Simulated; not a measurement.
# DyH2O2, r2SCAN: a self-consistent calculation at fixed positions

Program: an electronic-structure code (development build), plane waves with its own PAW datasets. The system is an isolated atom, molecule or cluster in a periodic box.

## Input

Lengths are in Å, energies in eV and positions fractional. Keys for the starting density, mixing and convergence are left out.

```yaml
crystal:
  lattice:
    - [13.628228, 0.0, 0.0]
    - [0.0, 13.628228, 0.0]
    - [0.0, 0.0, 13.628228]
  atoms:
    - { symbol: Dy, position: [0.5, 0.5, 0.5], spin: 5 }
    - { symbol: H, position: [0.662227769, 0.5, 0.5] }
    - { symbol: H, position: [0.5, 0.662227769, 0.5] }
    - { symbol: O, position: [0.341688976, 0.5, 0.5] }
    - { symbol: O, position: [0.5, 0.341688976, 0.5] }
kpoints:
  mp_grid: { grid: [1, 1, 1], shift: [0.0, 0.0, 0.0] }
magnetization:
  spin_polarized: true
scf:
  occupations: { method: gaussian, width: 0.0394 }
hamiltonian:
  pseudopotentials: { kind: paw }
  xc: r2scan
basis:
  ecutwfc: 500
```

## Result

- Free energy: -11779.7162 eV per cell, -2355.9432 eV per atom (its zero depends on the PAW datasets)
- Energy extrapolated to zero smearing: -11779.7162 eV per cell
- Valence electrons: 34
- k-points at the start of the run: 1
- Spin: collinear
- Total spin moment of the cell: about 2.0 μB

Electrons near each atom are the smooth valence density's integral over a sphere (radii in Å: Dy 1.40, H 0.66, O 0.95). The spheres may overlap, only waves up to 11 Å⁻¹ are summed, and the values aren't ionic charges. The spin moments are the program's own, from other spheres that don't overlap.

| Atom | Electrons | Spin moment, μB |
|---|---|---|
| Dy 1 | 17.79 | 4.78 |
| H 2 | 0.54 | -0.39 |
| H 3 | 0.54 | -0.39 |
| O 4 | 5.34 | -0.91 |
| O 5 | 5.34 | -0.91 |

Long-wave Fourier components of the smooth valence density, as its integral over the cell times exp(-iG·r), in electrons:

| h k l | d, Å | Re | Im |
|---|---|---|---|
| 0 0 1 | 13.628 | -33.3 | 0.00 |
| 0 1 0 | 13.628 | -29.8 | -4.29 |
| 1 0 0 | 13.628 | -29.8 | -4.29 |
| 0 1 1 | 9.637 | 29.2 | 4.21 |
| 0 1 -1 | 9.637 | 29.2 | 4.21 |
| 1 0 1 | 9.637 | 29.2 | 4.21 |
| 1 0 -1 | 9.637 | 29.2 | 4.21 |
| 1 1 0 | 9.637 | 25.9 | 8.48 |
| 1 -1 0 | 9.637 | 25.8 | 0.00 |
| 1 1 1 | 7.868 | -25.3 | -8.31 |
| 1 1 -1 | 7.868 | -25.3 | -8.31 |
| 1 -1 1 | 7.868 | -25.3 | 0.00 |
| 1 -1 -1 | 7.868 | -25.3 | 0.00 |
| 0 0 2 | 6.814 | 31.2 | 0.00 |

This state isn't known to be the ground state.
